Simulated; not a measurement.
# MnInNi2, PBEsol with spin-orbit coupling: a self-consistent calculation at fixed positions

Program: an electronic-structure code (development build), plane waves with its own PAW datasets. The cell is a known structure type with other elements put in, at an estimated volume, with no exact symmetry. It was generated, and needn't be a real material.

## Input

Lengths are in Å, energies in eV and positions fractional. Keys for the starting density, mixing and convergence are left out.

```yaml
crystal:
  lattice:
    - [-0.000646, 2.964294, 2.944524]
    - [2.968681, -0.023385, 2.967263]
    - [2.96416, 2.982512, -0.018864]
  atoms:
    - { symbol: Mn, position: [0.515703, 0.486463, 0.489455], spin: 4.0, spin_axis: [0.0, 0.0, 1.0] }
    - { symbol: In, position: [0.00923, 0.990635, 0.014413] }
    - { symbol: Ni, position: [0.250864, 0.223395, 0.253351], spin: 1.78, spin_axis: [0.86603, 0.0, -0.5] }
    - { symbol: Ni, position: [0.755268, 0.72504, 0.736036], spin: 1.78, spin_axis: [-0.86603, 0.0, -0.5] }
kpoints:
  mp_grid: { grid: [5, 5, 5], shift: [0.0, 0.5, 0.0] }
magnetization:
  noncollinear: true
  spin_orbit: true
scf:
  occupations: { method: fermi_dirac }
hamiltonian:
  pseudopotentials: { kind: paw_fr }
  xc: pbesol
basis:
  ecutwfc: 420
```

## Result

The moments were held by a constraint that the input above leaves out: spin_locking {"lock_directions": true}.

- Free energy: -21006.8515 eV per cell, -5251.7129 eV per atom (its zero depends on the PAW datasets)
- Energy extrapolated to zero smearing: -21006.8014 eV per cell
- Valence electrons: 64
- k-points at the start of the run: 125
- Spin: spinor wavefunctions
- Total spin moment of the cell: about (0.0, 0.0, 3.5) μB

Electrons near each atom are the smooth valence density's integral over a sphere (radii in Å: Mn 1.40, In 1.40, Ni 1.38). The spheres may overlap, only waves up to 11 Å⁻¹ are summed, and the values aren't ionic charges. The spin moments are the program's own, under a smooth weight round each atom that overlaps its neighbours', so an atom can show some of a neighbour's spin and they needn't add up to the total.

| Atom | Electrons | Spin moment (x, y, z), μB |
|---|---|---|
| Mn 1 | 14.57 | 0.00, 0.00, 3.24 |
| In 2 | 11.98 | 0.00, 0.00, -0.01 |
| Ni 3 | 17.90 | 0.00, 0.00, 0.04 |
| Ni 4 | 17.90 | 0.00, 0.00, 0.04 |

Long-wave Fourier components of the smooth valence density, as its integral over the cell times exp(-iG·r), in electrons:

| h k l | d, Å | Re | Im |
|---|---|---|---|
| 0 1 0 | 3.452 | -2.57 | -0.43 |
| 0 0 1 | 3.445 | -4.34 | -1.57 |
| 1 0 0 | 3.417 | -2.31 | 0.61 |
| 1 1 1 | 3.416 | -1.76 | -1.16 |
| 1 0 1 | 2.985 | -9.40 | -1.85 |
| 0 1 1 | 2.967 | -8.91 | -3.96 |
| 1 1 0 | 2.965 | -9.05 | -4.02 |
| 0 1 -1 | 2.119 | 34.6 | 3.71 |
| 1 -1 0 | 2.106 | 34.2 | -5.96 |
| 1 1 2 | 2.102 | 34.0 | 4.54 |
| 1 2 1 | 2.099 | 33.3 | 8.14 |
| 1 0 -1 | 2.096 | 34.4 | -2.26 |
| 2 1 1 | 2.089 | 34.1 | 2.29 |
| 1 -1 1 | 1.806 | -3.59 | 0.08 |
